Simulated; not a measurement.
# WBa2H, PBE: a self-consistent calculation at fixed positions

Program: an electronic-structure code (development build), plane waves with its own PAW datasets. The cell is a known structure type with other elements put in, then strained and with its atoms displaced. It was generated, and needn't be a real material.

## Input

Lengths are in Å, energies in eV and positions fractional. Keys for the starting density, mixing and convergence are left out.

```yaml
crystal:
  lattice:
    - [4.141881, 0.1129, 0.030998]
    - [-1.973166, 3.571094, 0.047218]
    - [-0.012588, -2.295483, 6.793129]
  atoms:
    - { symbol: W, position: [0.562757, 0.062341, 0.473692] }
    - { symbol: Ba, position: [0.227176, 0.461884, 0.704666] }
    - { symbol: Ba, position: [0.824482, 0.591738, 0.25241] }
    - { symbol: H, position: [0.078918, 0.020006, 0.99928] }
kpoints:
  mp_grid: { grid: [5, 5, 3], shift: [0.0, 0.5, 0.5] }
magnetization:
  spin_polarized: false
scf:
  occupations: { method: fermi_dirac, width: 0.0602 }
  lower_state_search: "off"
hamiltonian:
  pseudopotentials: { kind: paw }
  xc: pbe
basis:
  ecutwfc: 420
```

## Result

- Free energy: -22293.5093 eV per cell, -5573.3773 eV per atom (its zero depends on the PAW datasets)
- Energy extrapolated to zero smearing: -22293.4773 eV per cell
- Valence electrons: 35
- k-points at the start of the run: 38
- Spin: not polarised

Electrons near each atom are the smooth valence density's integral over a sphere (radii in Å: W 1.40, Ba 1.40, H 0.66). The spheres may overlap, only waves up to 11 Å⁻¹ are summed, and the values aren't ionic charges.

| Atom | Electrons |
|---|---|
| W 1 | 12.65 |
| Ba 2 | 7.63 |
| Ba 3 | 7.64 |
| H 4 | 0.58 |

Long-wave Fourier components of the smooth valence density, as its integral over the cell times exp(-iG·r), in electrons:

| h k l | d, Å | Re | Im |
|---|---|---|---|
| 0 0 1 | 6.831 | -13.6 | -2.35 |
| 1 0 0 | 3.640 | -4.67 | 2.57 |
| 0 1 -1 | 3.546 | -8.72 | 5.21 |
| 1 -1 0 | 3.465 | -6.87 | -0.28 |
| 0 1 0 | 3.453 | 0.95 | -2.06 |
| 1 0 -1 | 3.430 | -0.16 | -2.44 |
| 0 0 2 | 3.416 | 1.04 | 0.57 |
| 1 -1 1 | 3.317 | 0.84 | -0.14 |
| 1 0 1 | 3.031 | 14.2 | -2.26 |
| 0 1 -2 | 2.910 | 11.9 | -7.51 |
| 1 -1 -1 | 2.904 | 13.9 | -2.28 |
| 0 1 1 | 2.762 | -2.80 | 1.31 |
| 1 0 -2 | 2.698 | -4.28 | 3.92 |
| 1 -1 2 | 2.660 | -4.42 | -2.00 |

This state isn't known to be the ground state.
